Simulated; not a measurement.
# Ti2Cl2O2, HSE06: a self-consistent calculation at fixed positions

Program: an electronic-structure code (development build), plane waves with its own PAW datasets. The cell matches entry 1538554 of the Crystallography Open Database, at 0.969 times its volume per atom.

## Input

Lengths are in Å, energies in eV and positions fractional. Keys for the starting density, mixing and convergence are left out.

```yaml
crystal:
  lattice:
    - [3.75050778, 0.0, 0.0]
    - [0.0, 3.34478003, 0.0]
    - [0.0, 0.0, 7.94632652]
  atoms:
    - { symbol: Ti, position: [0.0, 0.5, 0.122], spin: 1.0 }
    - { symbol: Ti, position: [0.5, 0.0, 0.878], spin: -1.0 }
    - { symbol: Cl, position: [0.0, 0.0, 0.32] }
    - { symbol: Cl, position: [0.5, 0.5, 0.68] }
    - { symbol: O, position: [0.0, 0.0, 0.935] }
    - { symbol: O, position: [0.5, 0.5, 0.065] }
kpoints:
  mp_grid: { grid: [5, 5, 3], shift: [0, 0, 0] }
magnetization:
  spin_polarized: true
scf:
  occupations: { method: fermi_dirac, width: 0.01 }
hamiltonian:
  pseudopotentials: { kind: paw }
  xc: hse06
basis:
  ecutwfc: 420
```

## Result

- Free energy: -8302.8566 eV per cell, -1383.8094 eV per atom (its zero depends on the PAW datasets)
- Energy extrapolated to zero smearing: -8302.8566 eV per cell
- Valence electrons: 50
- k-points at the start of the run: 18
- Spin: collinear
- Total spin moment of the cell: about 0.0 μB

Electrons near each atom are the smooth valence density's integral over a sphere (radii in Å: Ti 1.40, Cl 1.28, O 0.95). The spheres may overlap, only waves up to 11 Å⁻¹ are summed, and the values aren't ionic charges. The spin moments are the program's own, from other spheres that don't overlap.

| Atom | Electrons | Spin moment, μB |
|---|---|---|
| Ti 1 | 11.48 | 0.67 |
| Ti 2 | 11.48 | -0.67 |
| Cl 3 | 6.37 | 0.01 |
| Cl 4 | 6.37 | -0.01 |
| O 5 | 5.83 | 0.03 |
| O 6 | 5.83 | -0.03 |

Long-wave Fourier components of the smooth valence density, as its integral over the cell times exp(-iG·r), in electrons:

| h k l | d, Å | Re | Im |
|---|---|---|---|
| 0 0 1 | 7.946 | 20.9 | 0.00 |
| 0 0 2 | 3.973 | 1.62 | 0.00 |
| 1 0 1 | 3.392 | 0.00 | -14.5 |
| 1 0 -1 | 3.392 | 0.00 | 14.5 |
| 0 1 1 | 3.083 | 0.00 | 7.13 |
| 0 1 -1 | 3.083 | 0.00 | -7.13 |
| 1 0 2 | 2.727 | 0.00 | -2.65 |
| 1 0 -2 | 2.727 | 0.00 | 2.65 |
| 0 0 3 | 2.649 | -0.32 | 0.00 |
| 0 1 2 | 2.559 | 0.00 | 22.5 |
| 0 1 -2 | 2.559 | 0.00 | -22.5 |
| 1 1 0 | 2.496 | 0.63 | 0.00 |
| 1 -1 0 | 2.496 | 0.63 | 0.00 |
| 1 1 1 | 2.381 | -3.51 | 0.00 |

This state isn't known to be the ground state. A hybrid can settle in a wrong state on a partly filled d or f shell, so these values are doubtful.
